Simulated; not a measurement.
# Tm6Mo2N6, PBE: a self-consistent calculation at fixed positions

Program: an electronic-structure code (development build), plane waves with its own PAW datasets. The cell is a known structure type with other elements put in, at an estimated volume. It was generated, and needn't be a real material.

## Input

Lengths are in Å, energies in eV and positions fractional. Keys for the starting density, mixing and convergence are left out.

```yaml
crystal:
  lattice:
    - [4.282688, 5.179721, 0.0]
    - [4.282688, -5.179721, 0.0]
    - [0.0, 0.0, -5.068914]
  atoms:
    - { symbol: Tm, position: [0.1079, 0.8921, 0.75] }
    - { symbol: Tm, position: [0.8921, 0.1079, 0.25] }
    - { symbol: Tm, position: [0.1669, 0.4017, 0.75] }
    - { symbol: Tm, position: [0.8331, 0.5983, 0.25] }
    - { symbol: Tm, position: [0.4017, 0.1669, 0.25] }
    - { symbol: Tm, position: [0.5983, 0.8331, 0.75] }
    - { symbol: Mo, position: [0.6945, 0.3055, 0.75] }
    - { symbol: Mo, position: [0.3055, 0.6945, 0.25] }
    - { symbol: "N", position: [0.8757, 0.1243, 0.75] }
    - { symbol: "N", position: [0.1243, 0.8757, 0.25] }
    - { symbol: "N", position: [0.8204, 0.5632, 0.75] }
    - { symbol: "N", position: [0.1796, 0.4368, 0.25] }
    - { symbol: "N", position: [0.5632, 0.8204, 0.25] }
    - { symbol: "N", position: [0.4368, 0.1796, 0.75] }
kpoints:
  mp_grid: { grid: [3, 3, 4], shift: [0.0, 0.0, 0.0] }
magnetization:
  spin_polarized: false
scf:
  occupations: { method: fermi_dirac, width: 0.0466 }
  lower_state_search: "off"
hamiltonian:
  pseudopotentials: { kind: paw }
  xc: pbe
basis:
  ecutwfc: 420
```

## Result

- Free energy: -89696.9364 eV per cell, -6406.9240 eV per atom (its zero depends on the PAW datasets)
- Energy extrapolated to zero smearing: -89696.6078 eV per cell
- Valence electrons: 196
- k-points at the start of the run: 12
- Spin: not polarised

Electrons near each atom are the smooth valence density's integral over a sphere (radii in Å: Tm 1.40, Mo 1.40, N 1.02). The spheres may overlap, only waves up to 11 Å⁻¹ are summed, and the values aren't ionic charges.

| Atom | Electrons |
|---|---|
| Tm 1 | 20.97 |
| Tm 2 | 20.97 |
| Tm 3 | 20.96 |
| Tm 4 | 20.96 |
| Tm 5 | 20.96 |
| Tm 6 | 20.96 |
| Mo 7 | 13.99 |
| Mo 8 | 13.99 |
| N 9 | 4.96 |
| N 10 | 4.96 |
| N 11 | 5.00 |
| N 12 | 5.00 |
| N 13 | 5.00 |
| N 14 | 5.00 |

Long-wave Fourier components of the smooth valence density, as its integral over the cell times exp(-iG·r), in electrons:

| h k l | d, Å | Re | Im |
|---|---|---|---|
| 0 1 0 | 6.601 | 13.0 | 0.00 |
| 1 0 0 | 6.601 | 13.0 | 0.00 |
| 1 -1 0 | 5.180 | -2.01 | 0.00 |
| 1 1 0 | 4.283 | -14.0 | 0.00 |
| 0 1 1 | 4.020 | -4.91 | 0.00 |
| 0 1 -1 | 4.020 | 4.91 | 0.00 |
| 1 0 1 | 4.020 | 4.91 | 0.00 |
| 1 0 -1 | 4.020 | -4.91 | 0.00 |
| 1 -1 1 | 3.623 | -15.9 | 0.00 |
| 1 -1 -1 | 3.623 | 15.9 | 0.00 |
| 0 2 0 | 3.301 | -11.2 | 0.00 |
| 2 0 0 | 3.301 | -11.2 | 0.00 |
| 1 -2 0 | 3.203 | 7.01 | 0.00 |
| 2 -1 0 | 3.203 | 7.01 | 0.00 |

This state isn't known to be the ground state.
